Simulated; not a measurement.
# LiGa3Pd, PBE: a self-consistent calculation at fixed positions

Program: an electronic-structure code (development build), plane waves with its own PAW datasets. The cell is a known structure type with other elements put in, then strained and with its atoms displaced. It was generated, and needn't be a real material.

## Input

Lengths are in Å, energies in eV and positions fractional. Keys for the starting density, mixing and convergence are left out.

```yaml
crystal:
  lattice:
    - [-0.066005, 4.568283, 0.142186]
    - [4.216651, -0.066005, -0.097693]
    - [2.199513, 2.070387, -5.408179]
  atoms:
    - { symbol: Li, position: [0.630539, 0.651824, 0.706214] }
    - { symbol: Ga, position: [0.717621, 0.192704, 0.521005] }
    - { symbol: Ga, position: [0.323935, 0.767739, 0.456972] }
    - { symbol: Pd, position: [0.058083, 0.018076, 0.003696] }
    - { symbol: Ga, position: [0.383736, 0.414387, 0.216504] }
kpoints:
  mp_grid: { grid: [4, 5, 4], shift: [0.0, 0.0, 0.5] }
magnetization:
  spin_polarized: false
scf:
  occupations: { method: fermi_dirac }
  lower_state_search: "off"
hamiltonian:
  pseudopotentials: { kind: paw }
  xc: pbe
basis:
  ecutwfc: 420
```

## Result

- Free energy: -18524.8740 eV per cell, -3704.9748 eV per atom (its zero depends on the PAW datasets)
- Energy extrapolated to zero smearing: -18524.8340 eV per cell
- Valence electrons: 60
- k-points at the start of the run: 40
- Spin: not polarised

Electrons near each atom are the smooth valence density's integral over a sphere (radii in Å: Li 1.40, Ga 1.40, Pd 1.40). The spheres may overlap, only waves up to 11 Å⁻¹ are summed, and the values aren't ionic charges.

| Atom | Electrons |
|---|---|
| Li 1 | 3.07 |
| Ga 2 | 11.87 |
| Ga 3 | 11.96 |
| Pd 4 | 16.89 |
| Ga 5 | 11.91 |

Long-wave Fourier components of the smooth valence density, as its integral over the cell times exp(-iG·r), in electrons:

| h k l | d, Å | Re | Im |
|---|---|---|---|
| 0 0 1 | 5.418 | -4.89 | -10.7 |
| 1 0 0 | 4.301 | -2.87 | -9.75 |
| 1 0 1 | 4.111 | 6.34 | -1.29 |
| 0 1 1 | 3.986 | 4.76 | 3.84 |
| 0 1 0 | 3.868 | 8.46 | -4.44 |
| 1 -1 0 | 3.138 | 4.78 | 3.72 |
| 1 1 1 | 3.052 | 4.27 | -7.46 |
| 1 0 -1 | 2.923 | 25.8 | -12.6 |
| 1 -1 -1 | 2.811 | 26.4 | -0.86 |
| 0 1 2 | 2.804 | 14.7 | 3.89 |
| 1 0 2 | 2.748 | 16.3 | 3.05 |
| 0 0 2 | 2.709 | 17.0 | -2.76 |
| 0 1 -1 | 2.683 | 7.70 | -8.87 |
| 1 1 0 | 2.671 | 25.7 | 1.49 |

This state isn't known to be the ground state.
